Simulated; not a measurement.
# Cd6P2Br6, r2SCAN: a self-consistent calculation at fixed positions

Program: an electronic-structure code (development build), plane waves with its own PAW datasets. The cell is a known structure type with other elements put in, then strained and with its atoms displaced. It was generated, and needn't be a real material.

## Input

Lengths are in Å, energies in eV and positions fractional. Keys for the starting density, mixing and convergence are left out.

```yaml
crystal:
  lattice:
    - [3.943341, 6.937389, 0.019679]
    - [-3.939677, 6.935273, -0.025915]
    - [0.042607, -0.003364, 7.491386]
  atoms:
    - { symbol: Cd, position: [0.992416, 0.031535, 0.516962] }
    - { symbol: Cd, position: [0.57802, 0.455527, 0.997465] }
    - { symbol: Cd, position: [0.004595, 0.548304, 0.986821] }
    - { symbol: Cd, position: [0.468983, 0.024376, 0.969994] }
    - { symbol: Cd, position: [0.353547, 0.331559, 0.493635] }
    - { symbol: Cd, position: [0.656351, 0.681941, 0.502773] }
    - { symbol: P, position: [0.356833, 0.346594, 0.864999] }
    - { symbol: P, position: [0.639446, 0.665144, 0.138294] }
    - { symbol: Br, position: [0.216342, 0.129653, 0.324809] }
    - { symbol: Br, position: [0.72533, 0.119194, 0.348342] }
    - { symbol: Br, position: [0.171335, 0.67592, 0.329648] }
    - { symbol: Br, position: [0.834546, 0.838866, 0.693926] }
    - { symbol: Br, position: [0.312507, 0.846297, 0.674109] }
    - { symbol: Br, position: [0.817147, 0.349353, 0.682864] }
kpoints:
  mp_grid: { grid: [3, 3, 3], shift: [0.5, 0.0, 0.5] }
magnetization:
  spin_polarized: false
scf:
  occupations: { method: cold, width: 0.0599 }
  lower_state_search: "off"
hamiltonian:
  pseudopotentials: { kind: paw }
  xc: r2scan
basis:
  ecutwfc: 500
```

## Result

- Free energy: -67891.6871 eV per cell, -4849.4062 eV per atom (its zero depends on the PAW datasets)
- Energy extrapolated to zero smearing: -67891.6871 eV per cell
- Valence electrons: 172
- k-points at the start of the run: 14
- Spin: not polarised

Electrons near each atom are the smooth valence density's integral over a sphere (radii in Å: Cd 1.40, P 1.39, Br 1.40). The spheres may overlap, only waves up to 11 Å⁻¹ are summed, and the values aren't ionic charges.

| Atom | Electrons |
|---|---|
| Cd 1 | 19.00 |
| Cd 2 | 18.86 |
| Cd 3 | 18.57 |
| Cd 4 | 18.66 |
| Cd 5 | 18.56 |
| Cd 6 | 18.58 |
| P 7 | 4.49 |
| P 8 | 4.50 |
| Br 9 | 6.14 |
| Br 10 | 6.31 |
| Br 11 | 6.12 |
| Br 12 | 6.13 |
| Br 13 | 6.19 |
| Br 14 | 6.21 |

Long-wave Fourier components of the smooth valence density, as its integral over the cell times exp(-iG·r), in electrons:

| h k l | d, Å | Re | Im |
|---|---|---|---|
| 0 0 1 | 7.491 | -11.1 | 7.61 |
| 1 1 0 | 6.936 | -12.3 | 0.01 |
| 1 0 0 | 6.855 | -17.7 | 5.77 |
| 0 1 0 | 6.852 | -11.3 | -2.97 |
| 1 1 -1 | 5.092 | -24.6 | 4.34 |
| 1 1 1 | 5.087 | -19.3 | 0.40 |
| 0 1 -1 | 5.082 | -21.6 | -1.30 |
| 1 0 1 | 5.081 | -21.3 | 3.31 |
| 1 0 -1 | 5.033 | -12.0 | 2.76 |
| 0 1 1 | 5.030 | -25.4 | 1.98 |
| 2 1 0 | 3.990 | 32.4 | 17.2 |
| 1 2 0 | 3.988 | 24.1 | -16.3 |
| 1 -1 0 | 3.941 | 24.9 | -17.2 |
| 0 0 2 | 3.745 | 74.8 | 7.61 |

This state isn't known to be the ground state.
